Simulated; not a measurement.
# Ir5LuCdGeO2, a composed functional: a self-consistent calculation at fixed positions

Program: an electronic-structure code (development build), plane waves with its own PAW datasets. The cell is a stack of two films. It was generated, and needn't be a real material.

## Input

Lengths are in Å, energies in eV and positions fractional. Keys for the starting density, mixing and convergence are left out.

```yaml
crystal:
  lattice:
    - [3.631497, -0.049336, 0.081064]
    - [-0.01975, 5.359647, -0.068511]
    - [0.176634, -0.104518, 8.195747]
  atoms:
    - { symbol: Ir, position: [0.97975, 0.949293, 0.417259] }
    - { symbol: Ir, position: [0.967697, 0.722948, 0.091921] }
    - { symbol: Ir, position: [0.994893, 0.490933, 0.397888] }
    - { symbol: Ir, position: [0.538069, 0.211308, 0.490929] }
    - { symbol: Ir, position: [0.571367, 0.708932, 0.290669] }
    - { symbol: Lu, position: [0.480339, 0.21616, 0.122616] }
    - { symbol: Cd, position: [0.921286, 0.417343, 0.900384] }
    - { symbol: Ge, position: [0.187685, 0.889054, 0.71927] }
    - { symbol: O, position: [0.846584, 0.658669, 0.685546] }
    - { symbol: O, position: [0.398665, 0.235376, 0.794832] }
kpoints:
  mp_grid: { grid: [5, 4, 3], shift: [0.5, 0.5, 0.5] }
magnetization:
  spin_polarized: false
scf:
  occupations: { method: gaussian, width: 0.1635 }
  lower_state_search: "off"
hamiltonian:
  pseudopotentials: { kind: paw }
  xc:
    exchange: { pbe: { weight: 1.0, kappa: 1.107, mu: 0.2522 } }
    correlation: pbesol
basis:
  ecutwfc: 420
```

## Result

- Free energy: -88593.1331 eV per cell, -8859.3133 eV per atom (its zero depends on the PAW datasets)
- Energy extrapolated to zero smearing: -88593.0842 eV per cell
- Valence electrons: 156
- k-points at the start of the run: 30
- Spin: not polarised

Electrons near each atom are the smooth valence density's integral over a sphere (radii in Å: Ir 1.40, Lu 1.40, Cd 1.40, Ge 1.40, O 0.95). The spheres may overlap, only waves up to 11 Å⁻¹ are summed, and the values aren't ionic charges.

| Atom | Electrons |
|---|---|
| Ir 1 | 16.89 |
| Ir 2 | 16.61 |
| Ir 3 | 16.77 |
| Ir 4 | 16.52 |
| Ir 5 | 17.33 |
| Lu 6 | 22.90 |
| Cd 7 | 19.35 |
| Ge 8 | 13.29 |
| O 9 | 5.67 |
| O 10 | 5.60 |

Long-wave Fourier components of the smooth valence density, as its integral over the cell times exp(-iG·r), in electrons:

| h k l | d, Å | Re | Im |
|---|---|---|---|
| 0 0 1 | 8.188 | -3.84 | -23.5 |
| 0 1 0 | 5.358 | -7.04 | -5.28 |
| 0 1 -1 | 4.535 | -18.3 | -9.15 |
| 0 1 1 | 4.433 | -8.68 | -7.10 |
| 0 0 2 | 4.094 | 3.97 | 8.96 |
| 1 0 0 | 3.629 | 10.1 | 8.28 |
| 1 0 1 | 3.372 | 8.13 | 14.9 |
| 0 1 -2 | 3.293 | -3.60 | -3.90 |
| 1 0 -1 | 3.265 | -11.1 | -14.7 |
| 0 1 2 | 3.215 | -2.63 | -37.6 |
| 1 -1 0 | 3.028 | -11.9 | -47.1 |
| 1 1 0 | 2.982 | -18.2 | 16.6 |
| 1 -1 1 | 2.888 | -3.72 | -20.0 |
| 1 1 1 | 2.822 | 3.87 | 7.52 |

This state isn't known to be the ground state.
